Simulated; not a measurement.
# GdN3H9, r2SCAN: a self-consistent calculation at fixed positions

Program: an electronic-structure code (development build), plane waves with its own PAW datasets. The system is an isolated atom, molecule or cluster in a periodic box.

## Input

Lengths are in Å, energies in eV and positions fractional. Keys for the starting density, mixing and convergence are left out.

```yaml
crystal:
  lattice:
    - [11.291757, 0.0, 0.0]
    - [0.0, 15.009756, 0.0]
    - [0.0, 0.0, 15.057255]
  atoms:
    - { symbol: Gd, position: [0.513572885, 0.490975036, 0.513943504] }
    - { symbol: "N", position: [0.5086032, 0.449542975, 0.357425597] }
    - { symbol: H, position: [0.420958643, 0.445025561, 0.334019969] }
    - { symbol: H, position: [0.551446433, 0.492764386, 0.315685873] }
    - { symbol: H, position: [0.542393631, 0.388730641, 0.346707985] }
    - { symbol: "N", position: [0.51199045, 0.372642243, 0.629831762] }
    - { symbol: H, position: [0.425376354, 0.362584141, 0.648276309] }
    - { symbol: H, position: [0.550111671, 0.316684857, 0.605813171] }
    - { symbol: H, position: [0.555685295, 0.390617093, 0.684314127] }
    - { symbol: "N", position: [0.531991374, 0.649862985, 0.55999946] }
    - { symbol: H, position: [0.447074767, 0.674111088, 0.569064462] }
    - { symbol: H, position: [0.578404701, 0.654144169, 0.616863481] }
    - { symbol: H, position: [0.579041357, 0.683315143, 0.515327763] }
kpoints:
  mp_grid: { grid: [1, 1, 1], shift: [0.0, 0.0, 0.0] }
magnetization:
  spin_polarized: false
scf:
  occupations: { method: fermi_dirac }
hamiltonian:
  pseudopotentials: { kind: paw }
  xc: r2scan
basis:
  ecutwfc: 500
```

## Result

- Free energy: -10638.3518 eV per cell, -818.3348 eV per atom (its zero depends on the PAW datasets)
- Energy extrapolated to zero smearing: -10638.3163 eV per cell
- Valence electrons: 42
- k-points at the start of the run: 1
- Spin: not polarised

Electrons near each atom are the smooth valence density's integral over a sphere (radii in Å: Gd 1.40, N 1.02, H 0.66). The spheres may overlap, only waves up to 11 Å⁻¹ are summed, and the values aren't ionic charges.

| Atom | Electrons |
|---|---|
| Gd 1 | 15.91 |
| N 2 | 5.49 |
| H 3 | 0.89 |
| H 4 | 0.94 |
| H 5 | 0.99 |
| N 6 | 5.53 |
| H 7 | 0.93 |
| H 8 | 0.96 |
| H 9 | 1.00 |
| N 10 | 5.53 |
| H 11 | 0.92 |
| H 12 | 0.98 |
| H 13 | 1.00 |

Long-wave Fourier components of the smooth valence density, as its integral over the cell times exp(-iG·r), in electrons:

| h k l | d, Å | Re | Im |
|---|---|---|---|
| 0 0 1 | 15.057 | -34.3 | 3.97 |
| 0 1 0 | 15.010 | -34.4 | -2.75 |
| 1 0 0 | 11.292 | -39.1 | 3.89 |
| 0 1 1 | 10.630 | 28.2 | -0.83 |
| 0 1 -1 | 10.630 | 28.4 | 1.57 |
| 1 0 1 | 9.034 | 31.3 | -6.98 |
| 1 0 -1 | 9.034 | 32.8 | 0.35 |
| 1 1 0 | 9.024 | 31.5 | -0.19 |
| 1 -1 0 | 9.024 | 32.8 | -5.61 |
| 1 1 1 | 7.740 | -25.4 | 2.88 |
| 1 1 -1 | 7.740 | -26.4 | 1.18 |
| 1 -1 1 | 7.740 | -26.9 | 4.26 |
| 1 -1 -1 | 7.740 | -27.6 | 1.61 |
| 0 0 2 | 7.529 | 17.8 | -7.95 |

This state isn't known to be the ground state.
